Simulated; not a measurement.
# Mo2Co6, a composed functional: a self-consistent calculation at fixed positions

Program: an electronic-structure code (development build), plane waves with its own PAW datasets. The cell matches entry 2310283 of the Crystallography Open Database, at 1.027 times its volume per atom.

## Input

Lengths are in Å, energies in eV and positions fractional. Keys for the starting density, mixing and convergence are left out.

```yaml
crystal:
  lattice:
    - [5.169519, 0.0, 0.0]
    - [-2.58476, 4.476938, 0.0]
    - [0.0, 0.0, 4.148629]
  atoms:
    - { symbol: Mo, position: [0.3333, 0.6667, 0.25] }
    - { symbol: Mo, position: [0.6666, 0.3333, 0.75] }
    - { symbol: Co, position: [0.8373, 0.6746, 0.25] }
    - { symbol: Co, position: [0.1627, 0.8373, 0.75] }
    - { symbol: Co, position: [0.3254, 0.1627, 0.25] }
    - { symbol: Co, position: [0.1627, 0.3254, 0.75] }
    - { symbol: Co, position: [0.8373, 0.1627, 0.25] }
    - { symbol: Co, position: [0.6746, 0.8373, 0.75] }
kpoints:
  mp_grid: { grid: [2, 2, 3], shift: [0, 0, 0] }
magnetization:
  spin_polarized: false
scf:
  occupations: { method: fermi_dirac }
hamiltonian:
  pseudopotentials: { kind: paw }
  xc:
    exchange: pbe
    correlation: pbe
    exx: { coeff: 0.144, omega: 0.309 }
basis:
  ecutwfc: 420
```

## Result

The hybrid ran on the mesh above. Its free energy and density were then corrected to a 4×4×4 mesh, by adding the change that a PBE run showed between the two meshes.

- Free energy: -40661.2052 eV per cell, -5082.6507 eV per atom (its zero depends on the PAW datasets)
- Valence electrons: 130
- k-points at the start of the run: 6
- Spin: not polarised

Electrons near each atom are the smooth valence density's integral over a sphere (radii in Å: Mo 1.40, Co 1.39). The spheres may overlap, only waves up to 11 Å⁻¹ are summed, and the values aren't ionic charges.

| Atom | Electrons |
|---|---|
| Mo 1 | 12.84 |
| Mo 2 | 12.84 |
| Co 3 | 17.10 |
| Co 4 | 17.10 |
| Co 5 | 17.10 |
| Co 6 | 17.10 |
| Co 7 | 17.10 |
| Co 8 | 17.10 |

Long-wave Fourier components of the smooth valence density, as its integral over the cell times exp(-iG·r), in electrons:

| h k l | d, Å | Re | Im |
|---|---|---|---|
| 0 1 0 | 4.477 | 6.81 | 0.00 |
| 1 0 0 | 4.477 | 6.80 | 0.00 |
| 1 -1 0 | 4.477 | 6.80 | 0.00 |
| 0 1 1 | 3.043 | -7.36 | 0.00 |
| 0 1 -1 | 3.043 | 7.36 | 0.00 |
| 1 0 1 | 3.043 | 7.36 | 0.00 |
| 1 0 -1 | 3.043 | -7.36 | 0.00 |
| 1 -1 1 | 3.043 | -7.36 | 0.00 |
| 1 -1 -1 | 3.043 | 7.36 | 0.00 |
| 1 1 0 | 2.585 | -10.2 | 0.00 |
| 1 -2 0 | 2.585 | -10.2 | 0.00 |
| 2 -1 0 | 2.585 | -10.2 | 0.01 |
| 0 2 0 | 2.239 | -36.5 | 0.00 |
| 2 0 0 | 2.239 | -36.5 | 0.00 |

This state isn't known to be the ground state.
